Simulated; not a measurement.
# Tb4Ge4, PBE: a self-consistent calculation at fixed positions

Program: an electronic-structure code (development build), plane waves with its own PAW datasets. The cell matches entry 1539234 of the Crystallography Open Database, at 0.969 times its volume per atom.

## Input

Lengths are in Å, energies in eV and positions fractional. Keys for the starting density, mixing and convergence are left out.

```yaml
crystal:
  lattice:
    - [4.23559048, 10.56047504, 0.0]
    - [2.11779524, -5.28023752, 0.0]
    - [0.0, 0.0, -3.87863313]
  atoms:
    - { symbol: Tb, position: [0.07065, 0.8587, 0.75] }
    - { symbol: Tb, position: [0.57065, 0.8587, 0.75] }
    - { symbol: Tb, position: [0.42935, 0.1413, 0.25] }
    - { symbol: Tb, position: [0.92935, 0.1413, 0.25] }
    - { symbol: Ge, position: [0.211, 0.578, 0.75] }
    - { symbol: Ge, position: [0.711, 0.578, 0.75] }
    - { symbol: Ge, position: [0.289, 0.422, 0.25] }
    - { symbol: Ge, position: [0.789, 0.422, 0.25] }
kpoints:
  mp_grid: { grid: [3, 5, 5], shift: [0.0, 0.0, 0.5] }
magnetization:
  spin_polarized: true
scf:
  occupations: { method: fermi_dirac }
hamiltonian:
  pseudopotentials: { kind: paw }
  xc: pbe
basis:
  ecutwfc: 420
```

## Result

- Free energy: -56961.4497 eV per cell, -7120.1812 eV per atom (its zero depends on the PAW datasets)
- Energy extrapolated to zero smearing: -56961.0359 eV per cell
- Valence electrons: 132
- k-points at the start of the run: 24
- Spin: collinear
- Total spin moment of the cell: about 23.9 μB

Electrons near each atom are the smooth valence density's integral over a sphere (radii in Å: Tb 1.40, Ge 1.40). The spheres may overlap, only waves up to 11 Å⁻¹ are summed, and the values aren't ionic charges. The spin moments are the program's own, from other spheres that don't overlap.

| Atom | Electrons | Spin moment, μB |
|---|---|---|
| Tb 1 | 16.82 | 5.90 |
| Tb 2 | 16.82 | 5.90 |
| Tb 3 | 16.82 | 5.90 |
| Tb 4 | 16.82 | 5.90 |
| Ge 5 | 13.17 | -0.03 |
| Ge 6 | 13.17 | -0.03 |
| Ge 7 | 13.17 | -0.03 |
| Ge 8 | 13.17 | -0.03 |

Long-wave Fourier components of the smooth valence density, as its integral over the cell times exp(-iG·r), in electrons:

| h k l | d, Å | Re | Im |
|---|---|---|---|
| 2 -1 0 | 5.280 | 14.4 | 0.00 |
| 0 1 0 | 3.931 | -4.25 | 0.00 |
| 2 0 0 | 3.931 | -4.25 | 0.00 |
| 2 -1 1 | 3.126 | 13.4 | 0.00 |
| 2 -1 -1 | 3.126 | -13.4 | 0.00 |
| 0 1 1 | 2.761 | -50.7 | 0.00 |
| 0 1 -1 | 2.761 | 50.7 | 0.00 |
| 2 0 1 | 2.761 | 50.7 | 0.00 |
| 2 0 -1 | 2.761 | -50.7 | 0.00 |
| 2 -2 0 | 2.707 | -41.0 | 0.00 |
| 4 -1 0 | 2.707 | -41.0 | 0.00 |
| 4 -2 0 | 2.640 | -51.8 | 0.00 |
| 2 -2 1 | 2.220 | 47.3 | 0.00 |
| 2 -2 -1 | 2.220 | -47.3 | 0.00 |

This state isn't known to be the ground state. An open f shell has many self-consistent states, and a run often ends in a higher one.
